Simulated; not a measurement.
# K4Nb2O4, PBE +U: a self-consistent calculation at fixed positions

Program: an electronic-structure code (development build), plane waves with its own PAW datasets. The cell is a known structure type with other elements put in, at an estimated volume. It was generated, and needn't be a real material.

## Input

Lengths are in Å, energies in eV and positions fractional. Keys for the starting density, mixing and convergence are left out.

```yaml
crystal:
  lattice:
    - [0.0, 3.79179924, 0.0]
    - [7.58359848, 0.0, 0.0]
    - [1.89589962, 1.89589962, -6.69936052]
  symmetry: { detect: false, time_reversal: true }
  atoms:
    - { symbol: K, position: [0.331, 0.1655, 0.338] }
    - { symbol: K, position: [0.331, 0.6655, 0.338] }
    - { symbol: K, position: [0.669, 0.3345, 0.662] }
    - { symbol: K, position: [0.669, 0.8345, 0.662] }
    - { symbol: Nb, position: [0.0, 0.0, 0.0], spin: 1.0 }
    - { symbol: Nb, position: [0.0, 0.5, 0.0], spin: 1.0 }
    - { symbol: O, position: [0.141, 0.0705, 0.718] }
    - { symbol: O, position: [0.141, 0.5705, 0.718] }
    - { symbol: O, position: [0.859, 0.4295, 0.282] }
    - { symbol: O, position: [0.859, 0.9295, 0.282] }
kpoints:
  mp_grid: { grid: [5, 3, 3], shift: [0.0, 0.0, 0.5] }
magnetization:
  spin_polarized: true
scf:
  occupations: { method: fermi_dirac }
  lower_state_search: standard
hamiltonian:
  pseudopotentials: { kind: paw }
  xc: pbe
  hubbard:
    projectors: all-electron-ortho-atomic
    sites:
      - { species: Nb, l: d, u_eff: 2.02 }
      - { species: O, l: p, u_eff: 0.0 }
    v: [{ species: [Nb, O], l: [d, p], v: 1.46, r_cut: 2.267 }]
basis:
  ecutwfc: 420
```

## Result

- Free energy: -17527.7276 eV per cell, -1752.7728 eV per atom (its zero depends on the PAW datasets)
- Energy extrapolated to zero smearing: -17527.7037 eV per cell
- Valence electrons: 86
- k-points at the start of the run: 23
- Spin: collinear
- Total spin moment of the cell: about 0.0 μB

Electrons near each atom are the smooth valence density's integral over a sphere (radii in Å: K 1.40, Nb 1.40, O 0.95). The spheres may overlap, only waves up to 11 Å⁻¹ are summed, and the values aren't ionic charges. The spin moments are the program's own, from other spheres that don't overlap.

| Atom | Electrons | Spin moment, μB |
|---|---|---|
| K 1 | 7.94 | 0.00 |
| K 2 | 7.94 | 0.00 |
| K 3 | 7.94 | 0.00 |
| K 4 | 7.94 | 0.00 |
| Nb 5 | 11.69 | 0.61 |
| Nb 6 | 11.69 | -0.61 |
| O 7 | 5.69 | -0.05 |
| O 8 | 5.69 | 0.05 |
| O 9 | 5.69 | 0.05 |
| O 10 | 5.69 | -0.05 |

Long-wave Fourier components of the smooth valence density, as its integral over the cell times exp(-iG·r), in electrons:

| h k l | d, Å | Re | Im |
|---|---|---|---|
| 0 0 1 | 6.699 | 1.45 | 0.00 |
| 0 2 0 | 3.648 | 17.3 | 0.00 |
| 0 2 1 | 3.648 | 17.3 | 0.00 |
| 1 0 0 | 3.648 | 17.4 | 0.00 |
| 1 0 1 | 3.648 | 17.4 | 0.00 |
| 0 0 2 | 3.350 | -12.8 | 0.00 |
| 0 2 2 | 2.891 | 16.7 | 0.00 |
| 0 2 -1 | 2.891 | 16.7 | 0.00 |
| 1 0 2 | 2.891 | 16.8 | 0.00 |
| 1 0 -1 | 2.891 | 16.8 | 0.00 |
| 1 2 1 | 2.681 | 46.7 | 0.00 |
| 1 -2 0 | 2.681 | 46.7 | 0.00 |
| 1 2 0 | 2.489 | -1.23 | 0.00 |
| 1 2 2 | 2.489 | -1.23 | 0.00 |

This state isn't known to be the ground state.
